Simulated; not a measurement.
# Yb2N4H8, a composed functional +U: a self-consistent calculation at fixed positions

Program: an electronic-structure code (development build), plane waves with its own PAW datasets. The cell is strained, with displaced atoms. It was generated, and needn't be a real material.

## Input

Lengths are in Å, energies in eV and positions fractional. Keys for the starting density, mixing and convergence are left out.

```yaml
crystal:
  lattice:
    - [0.000175, 5.422111, 0.068307]
    - [4.995564, 0.000175, -0.029589]
    - [2.527519, 2.642699, -5.175884]
  atoms:
    - { symbol: Yb, position: [0.978471, 0.994, 0.003996] }
    - { symbol: Yb, position: [0.732807, 0.259533, 0.501746] }
    - { symbol: "N", position: [0.24421, 0.259811, 0.499726] }
    - { symbol: "N", position: [8.3e-05, 0.515979, 0.999463] }
    - { symbol: "N", position: [0.496321, 0.962024, 0.016015] }
    - { symbol: "N", position: [0.752922, 0.750821, 0.49497] }
    - { symbol: H, position: [0.317686, 0.445027, 0.390211] }
    - { symbol: H, position: [0.210135, 0.538492, 0.877477] }
    - { symbol: H, position: [0.298241, 0.132751, 0.407993] }
    - { symbol: H, position: [0.894699, 0.541655, 0.907304] }
    - { symbol: H, position: [0.417072, 0.070964, 0.126594] }
    - { symbol: H, position: [0.531116, 0.70477, 0.604399] }
    - { symbol: H, position: [0.453984, 0.789883, 0.108613] }
    - { symbol: H, position: [0.876336, 0.710223, 0.602512] }
kpoints:
  mp_grid: { grid: [4, 4, 4], shift: [0.5, 0.5, 0.5] }
magnetization:
  spin_polarized: false
scf:
  occupations: { method: fermi_dirac }
hamiltonian:
  pseudopotentials: { kind: paw }
  xc: { exchange: r2scan, correlation: pbesol }
  hubbard:
    projectors: all-electron-ortho-atomic
    sites: [{ species: Yb, l: f, u_eff: 7.23 }]
basis:
  ecutwfc: 500
```

## Result

- Free energy: -29312.6440 eV per cell, -2093.7603 eV per atom (its zero depends on the PAW datasets)
- Energy extrapolated to zero smearing: -29312.6439 eV per cell
- Valence electrons: 76
- k-points at the start of the run: 32
- Spin: not polarised

Electrons near each atom are the smooth valence density's integral over a sphere (radii in Å: Yb 1.40, N 1.02, H 0.66). The spheres may overlap, only waves up to 11 Å⁻¹ are summed, and the values aren't ionic charges.

| Atom | Electrons |
|---|---|
| Yb 1 | 22.15 |
| Yb 2 | 22.12 |
| N 3 | 5.46 |
| N 4 | 5.35 |
| N 5 | 5.52 |
| N 6 | 5.17 |
| H 7 | 1.32 |
| H 8 | 0.90 |
| H 9 | 1.03 |
| H 10 | 1.12 |
| H 11 | 0.98 |
| H 12 | 0.86 |
| H 13 | 1.55 |
| H 14 | 0.83 |

Eigenvalues of the Hubbard occupation matrices (for one spin):

- Yb 1 4f: 1.00 1.00 1.00 1.00 1.00 1.00 1.00
- Yb 2 4f: 1.00 1.00 1.00 1.00 1.00 1.00 1.00

Long-wave Fourier components of the smooth valence density, as its integral over the cell times exp(-iG·r), in electrons:

| h k l | d, Å | Re | Im |
|---|---|---|---|
| 0 0 1 | 5.194 | -0.10 | -0.95 |
| 1 0 0 | 4.857 | 16.9 | 21.2 |
| 1 0 1 | 4.756 | 20.8 | -16.0 |
| 0 1 1 | 4.522 | 20.4 | 19.9 |
| 0 1 0 | 4.481 | 17.3 | -16.3 |
| 1 1 1 | 3.674 | -0.47 | 1.50 |
| 1 -1 0 | 3.673 | 0.19 | -0.42 |
| 1 -1 -1 | 3.036 | 16.7 | 5.08 |
| 1 1 0 | 3.012 | 16.7 | 3.06 |
| 1 1 2 | 2.987 | 16.7 | 2.34 |
| 1 -1 1 | 2.963 | 16.7 | 4.21 |
| 1 0 -1 | 2.953 | 19.0 | -15.2 |
| 1 0 2 | 2.885 | 15.9 | 19.4 |
| 0 1 2 | 2.861 | 15.8 | -17.2 |

This state isn't known to be the ground state.
